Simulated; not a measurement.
# F12K2Nb2, a composed functional: a self-consistent calculation at fixed positions

Program: an electronic-structure code (development build), plane waves with its own PAW datasets. The cell is a slab in vacuum. It was generated, and needn't be a real material.

## Input

Lengths are in Å, energies in eV and positions fractional. Keys for the starting density, mixing and convergence are left out.

```yaml
crystal:
  lattice:
    - [5.166403, 0.0, 0.0]
    - [0.085797, 5.220351, 0.0]
    - [0.0, 0.0, 20.452302]
  atoms:
    - { symbol: F, position: [0.303137, 0.139351, 0.21205] }
    - { symbol: F, position: [0.1403, 0.721469, 0.107846] }
    - { symbol: F, position: [0.729126, 0.877545, 0.215451] }
    - { symbol: F, position: [0.874365, 0.278112, 0.104285] }
    - { symbol: F, position: [0.755285, 0.14299, 0.464454] }
    - { symbol: F, position: [0.893978, 0.731932, 0.356364] }
    - { symbol: F, position: [0.316124, 0.87915, 0.463457] }
    - { symbol: F, position: [0.152, 0.288712, 0.351687] }
    - { symbol: F, position: [0.312703, 0.725259, 0.283832] }
    - { symbol: F, position: [0.70984, 0.704189, 0.034769] }
    - { symbol: F, position: [0.736934, 0.309671, 0.285507] }
    - { symbol: F, position: [0.284586, 0.300694, 0.036249] }
    - { symbol: K, position: [0.503452, 0.500725, 0.163726] }
    - { symbol: K, position: [0.530842, 0.509536, 0.409458] }
    - { symbol: Nb, position: [0.009795, 0.006762, 0.284553] }
    - { symbol: Nb, position: [0.995526, 0.010141, 0.035652] }
kpoints:
  mp_grid: { grid: [4, 4, 1], shift: [0.5, 0.0, 0.0] }
magnetization:
  spin_polarized: false
scf:
  occupations: { method: fermi_dirac, width: 0.0523 }
  lower_state_search: "off"
hamiltonian:
  pseudopotentials: { kind: paw }
  xc: { exchange: b88, correlation: pbe }
basis:
  ecutwfc: 420
```

## Result

- Free energy: -21937.2023 eV per cell, -1371.0751 eV per atom (its zero depends on the PAW datasets)
- Energy extrapolated to zero smearing: -21937.0986 eV per cell
- Valence electrons: 128
- k-points at the start of the run: 8
- Spin: not polarised

Electrons near each atom are the smooth valence density's integral over a sphere (radii in Å: F 0.96, K 1.40, Nb 1.40). The spheres may overlap, only waves up to 11 Å⁻¹ are summed, and the values aren't ionic charges.

| Atom | Electrons |
|---|---|
| F 1 | 6.63 |
| F 2 | 6.59 |
| F 3 | 6.63 |
| F 4 | 6.62 |
| F 5 | 6.43 |
| F 6 | 6.61 |
| F 7 | 6.43 |
| F 8 | 6.60 |
| F 9 | 6.63 |
| F 10 | 6.60 |
| F 11 | 6.63 |
| F 12 | 6.61 |
| K 13 | 7.88 |
| K 14 | 7.87 |
| Nb 15 | 10.77 |
| Nb 16 | 10.83 |

Long-wave Fourier components of the smooth valence density, as its integral over the cell times exp(-iG·r), in electrons:

| h k l | d, Å | Re | Im |
|---|---|---|---|
| 0 0 1 | 20.452 | 9.14 | -80.8 |
| 0 0 2 | 10.226 | -0.87 | -0.45 |
| 0 0 3 | 6.817 | 14.7 | -19.4 |
| 0 1 0 | 5.220 | 10.8 | -1.06 |
| 1 0 0 | 5.166 | 11.3 | 0.70 |
| 0 0 4 | 5.113 | 13.4 | -15.9 |
| 0 1 1 | 5.058 | -0.98 | -5.47 |
| 0 1 -1 | 5.058 | -0.25 | 4.10 |
| 1 0 1 | 5.008 | 9.76 | -8.00 |
| 1 0 -1 | 5.008 | 10.5 | 5.88 |
| 0 1 2 | 4.650 | -0.98 | -0.69 |
| 0 1 -2 | 4.650 | 0.74 | -0.25 |
| 1 0 2 | 4.611 | 0.05 | 1.83 |
| 1 0 -2 | 4.611 | 1.48 | 1.57 |

This state isn't known to be the ground state.
